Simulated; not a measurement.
# Mn2O6Bi2, PBE +U: a self-consistent calculation at fixed positions

Program: an electronic-structure code (development build), plane waves with its own PAW datasets. The cell is a known structure type with other elements put in, at an estimated volume. It was generated, and needn't be a real material.

## Input

Lengths are in Å, energies in eV and positions fractional. Keys for the starting density, mixing and convergence are left out.

```yaml
crystal:
  lattice:
    - [0.0, 4.04243964, 4.04243964]
    - [4.04243964, 0.0, 4.04243964]
    - [4.04243964, 4.04243964, 0.0]
  atoms:
    - { symbol: Mn, position: [0.0, 0.0, 0.0], spin: 4.0 }
    - { symbol: Mn, position: [0.5, 0.5, 0.5], spin: 4.0 }
    - { symbol: O, position: [0.75, 0.25, 0.25] }
    - { symbol: O, position: [0.25, 0.75, 0.75] }
    - { symbol: O, position: [0.25, 0.75, 0.25] }
    - { symbol: O, position: [0.75, 0.25, 0.75] }
    - { symbol: O, position: [0.25, 0.25, 0.75] }
    - { symbol: O, position: [0.75, 0.75, 0.25] }
    - { symbol: Bi, position: [0.25, 0.25, 0.25] }
    - { symbol: Bi, position: [0.75, 0.75, 0.75] }
kpoints:
  mp_grid: { grid: [4, 4, 4], shift: [0.0, 0.0, 0.0] }
magnetization:
  spin_polarized: true
scf:
  occupations: { method: fermi_dirac, width: 0.0119 }
hamiltonian:
  pseudopotentials: { kind: paw }
  xc: pbe
  hubbard:
    projectors: all-electron-ortho-atomic
    sites: [{ species: Mn, l: d, u_eff: 3.43 }]
basis:
  ecutwfc: 420
```

## Result

- Free energy: -35989.4686 eV per cell, -3598.9469 eV per atom (its zero depends on the PAW datasets)
- Energy extrapolated to zero smearing: -35989.4669 eV per cell
- Valence electrons: 96
- k-points at the start of the run: 8
- Spin: collinear
- Total spin moment of the cell: about 7.9 μB

Electrons near each atom are the smooth valence density's integral over a sphere (radii in Å: Mn 1.40, O 0.95, Bi 1.40). The spheres may overlap, only waves up to 11 Å⁻¹ are summed, and the values aren't ionic charges. The spin moments are the program's own, from other spheres that don't overlap.

| Atom | Electrons | Spin moment, μB |
|---|---|---|
| Mn 1 | 14.81 | 3.53 |
| Mn 2 | 14.81 | 3.53 |
| O 3 | 5.59 | -0.06 |
| O 4 | 5.59 | -0.06 |
| O 5 | 5.59 | -0.06 |
| O 6 | 5.59 | -0.06 |
| O 7 | 5.59 | -0.06 |
| O 8 | 5.59 | -0.06 |
| Bi 9 | 12.32 | 0.04 |
| Bi 10 | 12.32 | 0.04 |

Long-wave Fourier components of the smooth valence density, as the integral over the cell of the density times exp(-iG·r), in electrons:

| h k l | d, Å | Re | Im |
|---|---|---|---|
| 0 1 1 | 4.042 | 14.0 | 0.00 |
| 1 0 1 | 4.042 | 14.0 | 0.00 |
| 1 1 0 | 4.042 | 14.0 | 0.00 |
| 0 1 -1 | 2.858 | 25.9 | 0.00 |
| 1 0 -1 | 2.858 | 25.9 | 0.00 |
| 1 1 2 | 2.858 | 25.9 | 0.00 |
| 1 2 1 | 2.858 | 25.9 | 0.00 |
| 1 -1 0 | 2.858 | 25.9 | 0.00 |
| 2 1 1 | 2.858 | 25.9 | 0.00 |
| 0 0 2 | 2.334 | -16.0 | 0.00 |
| 0 2 0 | 2.334 | -16.0 | 0.00 |
| 2 0 0 | 2.334 | -16.0 | 0.00 |
| 2 2 2 | 2.334 | -16.0 | 0.00 |
| 0 2 2 | 2.021 | 42.4 | 0.00 |

This state isn't known to be the ground state.
